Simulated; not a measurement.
# Sr2Bi4Lu4, PBE: a self-consistent calculation at fixed positions

Program: an electronic-structure code (development build), plane waves with its own PAW datasets. The cell is a known structure type with other elements put in, at an estimated volume. It was generated, and needn't be a real material.

## Input

Lengths are in Å, energies in eV and positions fractional. Keys for the starting density, mixing and convergence are left out.

```yaml
crystal:
  lattice:
    - [2.210482, 3.828666, 0.0]
    - [-2.210482, 3.828666, 0.0]
    - [0.0, 0.0, 19.232191]
  atoms:
    - { symbol: Sr, position: [0.0, 0.0, 0.5] }
    - { symbol: Sr, position: [0.0, 0.0, 0.0] }
    - { symbol: Bi, position: [0.6667, 0.6666, 0.32753] }
    - { symbol: Bi, position: [0.3334, 0.3333, 0.82753] }
    - { symbol: Bi, position: [0.6667, 0.6666, 0.17247] }
    - { symbol: Bi, position: [0.3333, 0.3333, 0.67247] }
    - { symbol: Lu, position: [0.3333, 0.3334, 0.39116] }
    - { symbol: Lu, position: [0.6666, 0.6667, 0.89116] }
    - { symbol: Lu, position: [0.3333, 0.3334, 0.10884] }
    - { symbol: Lu, position: [0.6667, 0.6667, 0.60884] }
kpoints:
  mp_grid: { grid: [5, 5, 1], shift: [0.0, 0.0, 0.0] }
magnetization:
  spin_polarized: false
scf:
  occupations: { method: gaussian, width: 0.0103 }
  lower_state_search: "off"
hamiltonian:
  pseudopotentials: { kind: paw }
  xc: pbe
basis:
  ecutwfc: 420
```

## Result

- Free energy: -115600.3493 eV per cell, -11560.0349 eV per atom (its zero depends on the PAW datasets)
- Energy extrapolated to zero smearing: -115600.3480 eV per cell
- Valence electrons: 180
- k-points at the start of the run: 9
- Spin: not polarised

Electrons near each atom are the smooth valence density's integral over a sphere (radii in Å: Sr 1.40, Bi 1.40, Lu 1.40). The spheres may overlap, only waves up to 11 Å⁻¹ are summed, and the values aren't ionic charges.

| Atom | Electrons |
|---|---|
| Sr 1 | 8.15 |
| Sr 2 | 8.15 |
| Bi 3 | 13.11 |
| Bi 4 | 13.11 |
| Bi 5 | 13.11 |
| Bi 6 | 13.11 |
| Lu 7 | 23.02 |
| Lu 8 | 23.02 |
| Lu 9 | 23.02 |
| Lu 10 | 23.02 |

Long-wave Fourier components of the smooth valence density, as its integral over the cell times exp(-iG·r), in electrons:

| h k l | d, Å | Re | Im |
|---|---|---|---|
| 0 0 2 | 9.616 | 5.87 | 0.00 |
| 0 0 4 | 4.808 | -80.4 | 0.00 |
| 0 1 0 | 3.829 | -46.8 | 0.01 |
| 1 0 0 | 3.829 | -46.7 | 0.00 |
| 1 1 0 | 3.829 | -46.7 | 0.00 |
| 0 1 1 | 3.755 | -12.1 | 0.02 |
| 0 1 -1 | 3.755 | 12.1 | -0.02 |
| 1 0 1 | 3.755 | -12.1 | -0.01 |
| 1 0 -1 | 3.755 | 12.1 | 0.01 |
| 1 1 1 | 3.755 | 12.1 | -0.01 |
| 1 1 -1 | 3.755 | -12.1 | 0.01 |
| 0 1 2 | 3.557 | 13.7 | 0.01 |
| 0 1 -2 | 3.557 | 13.7 | 0.01 |
| 1 0 2 | 3.557 | 13.7 | -0.02 |

This state isn't known to be the ground state.
